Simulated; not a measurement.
# Fe4Na4O8, r2SCAN: a self-consistent calculation at fixed positions

Program: an electronic-structure code (development build), plane waves with its own PAW datasets. The cell is a slab in vacuum. It was generated, and needn't be a real material.

## Input

Lengths are in Å, energies in eV and positions fractional. Keys for the starting density, mixing and convergence are left out.

```yaml
crystal:
  lattice:
    - [6.916826, 0.0, 0.0]
    - [-0.000953, 5.230571, 0.0]
    - [0.0, 0.0, 21.1613764]
  atoms:
    - { symbol: Fe, position: [0.127996, 0.994856, 0.45200136] }
    - { symbol: Fe, position: [0.883732, 0.50273, 0.41561936] }
    - { symbol: Fe, position: [0.642437, 0.516014, 0.5559815] }
    - { symbol: Fe, position: [0.399284, 0.991938, 0.57818524] }
    - { symbol: Na, position: [0.154537, 0.493629, 0.54273237] }
    - { symbol: Na, position: [0.843177, 0.991337, 0.58671213] }
    - { symbol: Na, position: [0.66408, 0.982395, 0.45448458] }
    - { symbol: Na, position: [0.335336, 0.49164, 0.41163046] }
    - { symbol: O, position: [0.092285, 0.341893, 0.44053824] }
    - { symbol: O, position: [0.891938, 0.825179, 0.42406534] }
    - { symbol: O, position: [0.576047, 0.854235, 0.55301782] }
    - { symbol: O, position: [0.415745, 0.352298, 0.57087286] }
    - { symbol: O, position: [0.162939, 0.923565, 0.52970144] }
    - { symbol: O, position: [0.848371, 0.404687, 0.59832481] }
    - { symbol: O, position: [0.657388, 0.421911, 0.46505613] }
    - { symbol: O, position: [0.354285, 0.883813, 0.4016752] }
kpoints:
  mp_grid: { grid: [3, 4, 1], shift: [0.5, 0.0, 0.0] }
magnetization:
  spin_polarized: false
scf:
  occupations: { method: gaussian, width: 0.2687 }
  lower_state_search: "off"
hamiltonian:
  pseudopotentials: { kind: paw }
  xc: r2scan
efield:
  axis: 3
  dipole_correction: true
basis:
  ecutwfc: 500
```

## Result

- Free energy: -28438.3243 eV per cell, -1777.3953 eV per atom (its zero depends on the PAW datasets)
- Energy extrapolated to zero smearing: -28438.1246 eV per cell
- Valence electrons: 148
- k-points at the start of the run: 7
- Spin: not polarised

Electrons near each atom are the smooth valence density's integral over a sphere (radii in Å: Fe 1.40, Na 1.40, O 0.95). The spheres may overlap, only waves up to 11 Å⁻¹ are summed, and the values aren't ionic charges.

| Atom | Electrons |
|---|---|
| Fe 1 | 16.65 |
| Fe 2 | 16.73 |
| Fe 3 | 16.72 |
| Fe 4 | 17.19 |
| Na 5 | 8.55 |
| Na 6 | 8.45 |
| Na 7 | 8.77 |
| Na 8 | 8.71 |
| O 9 | 5.78 |
| O 10 | 5.76 |
| O 11 | 6.03 |
| O 12 | 5.68 |
| O 13 | 5.73 |
| O 14 | 5.60 |
| O 15 | 5.59 |
| O 16 | 5.51 |

Long-wave Fourier components of the smooth valence density, as its integral over the cell times exp(-iG·r), in electrons:

| h k l | d, Å | Re | Im |
|---|---|---|---|
| 0 0 1 | 21.161 | -133 | -0.63 |
| 0 0 2 | 10.581 | 94.0 | 0.74 |
| 0 0 3 | 7.054 | -41.4 | -0.11 |
| 1 0 0 | 6.917 | -0.39 | 2.20 |
| 1 0 1 | 6.574 | -3.70 | -14.2 |
| 1 0 -1 | 6.574 | 4.49 | 11.0 |
| 1 0 2 | 5.790 | 5.85 | 22.9 |
| 1 0 -2 | 5.790 | -6.55 | -23.0 |
| 0 0 4 | 5.290 | -10.0 | -1.09 |
| 0 1 0 | 5.231 | -0.93 | 4.10 |
| 0 1 1 | 5.078 | 3.73 | 1.13 |
| 0 1 -1 | 5.078 | -3.21 | -8.53 |
| 1 0 3 | 4.939 | -5.14 | -27.0 |
| 1 0 -3 | 4.939 | 5.39 | 31.2 |

This state isn't known to be the ground state.
